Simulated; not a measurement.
# Fe2LuBr2, PBE: a self-consistent calculation at fixed positions

Program: an electronic-structure code (development build), plane waves with its own PAW datasets. The cell is a known structure type with other elements put in, then strained and with its atoms displaced. It was generated, and needn't be a real material.

## Input

Lengths are in Å, energies in eV and positions fractional. Keys for the starting density, mixing and convergence are left out.

```yaml
crystal:
  lattice:
    - [0.042568, 4.32543, -0.135392]
    - [4.422616, 0.042568, 0.088083]
    - [2.115685, 2.363696, -5.890413]
  atoms:
    - { symbol: Fe, position: [0.763732, 0.28506, 0.499499] }
    - { symbol: Fe, position: [0.290963, 0.714264, 0.508909] }
    - { symbol: Lu, position: [0.988873, 0.994428, 0.016286] }
    - { symbol: Br, position: [0.365665, 0.36719, 0.261175] }
    - { symbol: Br, position: [0.639788, 0.619472, 0.741457] }
kpoints:
  mp_grid: { grid: [5, 4, 3], shift: [0.5, 0.5, 0.0] }
magnetization:
  spin_polarized: false
scf:
  occupations: { method: fermi_dirac }
  lower_state_search: "off"
hamiltonian:
  pseudopotentials: { kind: paw }
  xc: pbe
basis:
  ecutwfc: 420
```

## Result

- Free energy: -29255.9987 eV per cell, -5851.1997 eV per atom (its zero depends on the PAW datasets)
- Energy extrapolated to zero smearing: -29255.8131 eV per cell
- Valence electrons: 71
- k-points at the start of the run: 30
- Spin: not polarised

Electrons near each atom are the smooth valence density's integral over a sphere (radii in Å: Fe 1.40, Lu 1.40, Br 1.40). The spheres may overlap, only waves up to 11 Å⁻¹ are summed, and the values aren't ionic charges.

| Atom | Electrons |
|---|---|
| Fe 1 | 15.43 |
| Fe 2 | 15.37 |
| Lu 3 | 22.59 |
| Br 4 | 6.15 |
| Br 5 | 6.16 |

Long-wave Fourier components of the smooth valence density, as its integral over the cell times exp(-iG·r), in electrons:

| h k l | d, Å | Re | Im |
|---|---|---|---|
| 0 0 1 | 5.855 | -7.80 | -1.49 |
| 0 1 0 | 4.191 | 7.93 | 0.43 |
| 1 0 1 | 4.136 | 16.7 | -1.10 |
| 0 1 1 | 4.080 | 19.2 | -1.65 |
| 1 0 0 | 3.972 | 11.9 | 1.86 |
| 1 1 1 | 3.122 | 0.61 | 4.75 |
| 1 -1 0 | 3.056 | 1.30 | 4.11 |
| 1 0 2 | 2.990 | 17.6 | -1.71 |
| 0 1 -1 | 2.986 | 26.7 | 2.70 |
| 0 0 2 | 2.927 | 33.6 | -4.52 |
| 0 1 2 | 2.868 | 16.6 | -2.54 |
| 1 0 -1 | 2.810 | 21.2 | 2.57 |
| 1 -1 1 | 2.793 | 36.7 | -5.23 |
| 1 1 2 | 2.774 | 37.3 | -6.46 |

This state isn't known to be the ground state.
